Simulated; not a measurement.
# Si4Lu4Ir4, PBE: a self-consistent calculation at fixed positions

Program: an electronic-structure code (development build), plane waves with its own PAW datasets. The cell is a known structure type with other elements put in, then strained and with its atoms displaced. It was generated, and needn't be a real material.

## Input

Lengths are in Å, energies in eV and positions fractional. Keys for the starting density, mixing and convergence are left out.

```yaml
crystal:
  lattice:
    - [6.491556, 0.062017, 0.058023]
    - [0.038497, 4.051902, 0.022657]
    - [0.064598, 0.040636, 7.217113]
  atoms:
    - { symbol: Si, position: [0.190518, 0.228534, 0.109439] }
    - { symbol: Si, position: [0.27149, 0.723155, 0.608882] }
    - { symbol: Si, position: [0.691069, 0.239601, 0.38007] }
    - { symbol: Si, position: [0.771085, 0.700756, 0.888761] }
    - { symbol: Lu, position: [0.014254, 0.245574, 0.718996] }
    - { symbol: Lu, position: [0.529055, 0.704584, 0.196784] }
    - { symbol: Lu, position: [0.515196, 0.275407, 0.795846] }
    - { symbol: Lu, position: [0.000934, 0.760104, 0.311078] }
    - { symbol: Ir, position: [0.351491, 0.247126, 0.463643] }
    - { symbol: Ir, position: [0.153249, 0.800245, 0.930381] }
    - { symbol: Ir, position: [0.830671, 0.269574, 0.047832] }
    - { symbol: Ir, position: [0.671749, 0.721666, 0.550445] }
kpoints:
  mp_grid: { grid: [3, 5, 3], shift: [0.5, 0.5, 0.0] }
magnetization:
  spin_polarized: false
scf:
  occupations: { method: fermi_dirac }
  lower_state_search: "off"
hamiltonian:
  pseudopotentials: { kind: paw }
  xc: pbe
basis:
  ecutwfc: 420
```

## Result

- Free energy: -109222.2042 eV per cell, -9101.8504 eV per atom (its zero depends on the PAW datasets)
- Energy extrapolated to zero smearing: -109222.1384 eV per cell
- Valence electrons: 184
- k-points at the start of the run: 23
- Spin: not polarised

Electrons near each atom are the smooth valence density's integral over a sphere (radii in Å: Si 1.40, Lu 1.40, Ir 1.40). The spheres may overlap, only waves up to 11 Å⁻¹ are summed, and the values aren't ionic charges.

| Atom | Electrons |
|---|---|
| Si 1 | 4.05 |
| Si 2 | 4.17 |
| Si 3 | 4.32 |
| Si 4 | 4.41 |
| Lu 5 | 23.40 |
| Lu 6 | 23.25 |
| Lu 7 | 23.32 |
| Lu 8 | 23.17 |
| Ir 9 | 16.47 |
| Ir 10 | 16.45 |
| Ir 11 | 16.58 |
| Ir 12 | 16.40 |

Long-wave Fourier components of the smooth valence density, as its integral over the cell times exp(-iG·r), in electrons:

| h k l | d, Å | Re | Im |
|---|---|---|---|
| 0 0 1 | 7.216 | 0.16 | 4.76 |
| 1 0 0 | 6.490 | 0.22 | 6.13 |
| 1 0 1 | 4.869 | 10.2 | 4.85 |
| 1 0 -1 | 4.783 | -1.11 | 1.29 |
| 0 1 0 | 4.051 | -7.22 | -1.42 |
| 0 0 2 | 3.608 | -24.1 | 5.23 |
| 0 1 1 | 3.549 | 52.9 | -1.33 |
| 0 1 -1 | 3.516 | -51.9 | -5.50 |
| 1 1 0 | 3.466 | 8.75 | -4.82 |
| 1 -1 0 | 3.408 | 15.1 | -10.6 |
| 2 0 0 | 3.245 | 47.0 | -14.1 |
| 1 0 2 | 3.177 | 14.5 | 7.45 |
| 1 1 1 | 3.148 | 32.4 | -6.82 |
| 1 0 -2 | 3.130 | -18.6 | -8.65 |

This state isn't known to be the ground state.
